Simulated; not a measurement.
# F6CdTi, PBEsol with spin-orbit coupling: a self-consistent calculation at fixed positions

Program: an electronic-structure code (development build), plane waves with its own PAW datasets. The cell is strained, with displaced atoms. It was generated, and needn't be a real material.

## Input

Lengths are in Å, energies in eV and positions fractional. Keys for the starting density, mixing and convergence are left out.

```yaml
crystal:
  lattice:
    - [5.339166, -0.003315, -0.037207]
    - [-2.672454, 4.609751, 0.080695]
    - [-2.703374, 1.600959, 4.868264]
  atoms:
    - { symbol: F, position: [0.383469, 0.931018, 0.222323] }
    - { symbol: F, position: [0.020762, 0.232712, 0.16955] }
    - { symbol: F, position: [0.74162, 0.580753, 0.213992] }
    - { symbol: F, position: [0.628965, 0.010969, 0.804478] }
    - { symbol: F, position: [0.00948, 0.835247, 0.754033] }
    - { symbol: F, position: [0.241897, 0.426863, 0.800241] }
    - { symbol: Cd, position: [0.966909, 0.942162, 0.981022] }
    - { symbol: Ti, position: [0.507745, 0.480729, 0.544529], spin: 1, spin_axis: [0.99998, -0.00062, -0.00697] }
kpoints:
  mp_grid: { grid: [4, 4, 4], shift: [0.0, 0.5, 0.0] }
magnetization:
  noncollinear: true
  spin_orbit: true
scf:
  occupations: { method: fermi_dirac, width: 0.0208 }
hamiltonian:
  pseudopotentials: { kind: paw_fr }
  xc: pbesol
basis:
  ecutwfc: 420
```

## Result

- Free energy: -15457.6242 eV per cell, -1932.2030 eV per atom (its zero depends on the PAW datasets)
- Energy extrapolated to zero smearing: -15457.6231 eV per cell
- Valence electrons: 74
- k-points at the start of the run: 64
- Spin: spinor wavefunctions
- Total spin moment of the cell: about (0.0, 0.0, 0.0) μB

Electrons near each atom are the smooth valence density's integral over a sphere (radii in Å: F 0.96, Cd 1.40, Ti 1.40). The spheres may overlap, only waves up to 11 Å⁻¹ are summed, and the values aren't ionic charges. The spin moments are the program's own, under a smooth weight round each atom that overlaps its neighbours', so an atom can show some of a neighbour's spin and they needn't add up to the total.

| Atom | Electrons | Spin moment (x, y, z), μB |
|---|---|---|
| F 1 | 6.62 | -0.13, 0.01, -0.01 |
| F 2 | 6.59 | -0.14, 0.01, -0.01 |
| F 3 | 6.68 | -0.06, 0.00, -0.01 |
| F 4 | 6.80 | -0.16, 0.00, -0.01 |
| F 5 | 6.74 | -0.11, 0.00, -0.01 |
| F 6 | 6.58 | -0.06, 0.00, -0.01 |
| Cd 7 | 20.26 | -0.27, 0.01, -0.02 |
| Ti 8 | 9.96 | 0.71, -0.03, 0.08 |

Long-wave Fourier components of the smooth valence density, as the integral over the cell of the density times exp(-iG·r), in electrons:

| h k l | d, Å | Re | Im |
|---|---|---|---|
| 0 0 1 | 4.827 | 17.7 | 4.73 |
| 1 -1 -1 | 4.435 | 12.1 | -3.04 |
| 1 0 0 | 4.401 | 10.6 | 2.87 |
| 0 1 0 | 4.357 | 11.1 | 6.27 |
| 0 1 1 | 3.934 | 20.1 | 5.95 |
| 1 0 -1 | 3.891 | 20.9 | 1.17 |
| 1 -1 0 | 3.852 | 22.7 | -0.44 |
| 1 -1 -2 | 2.886 | 21.8 | 0.11 |
| 1 0 1 | 2.851 | 22.3 | 3.50 |
| 0 1 -1 | 2.811 | 20.9 | 0.95 |
| 2 -1 -1 | 2.669 | 0.15 | 2.44 |
| 1 -2 -1 | 2.663 | 0.52 | -9.25 |
| 1 1 0 | 2.661 | 9.60 | 5.38 |
| 0 1 2 | 2.482 | -0.37 | 6.15 |

This state isn't known to be the ground state.
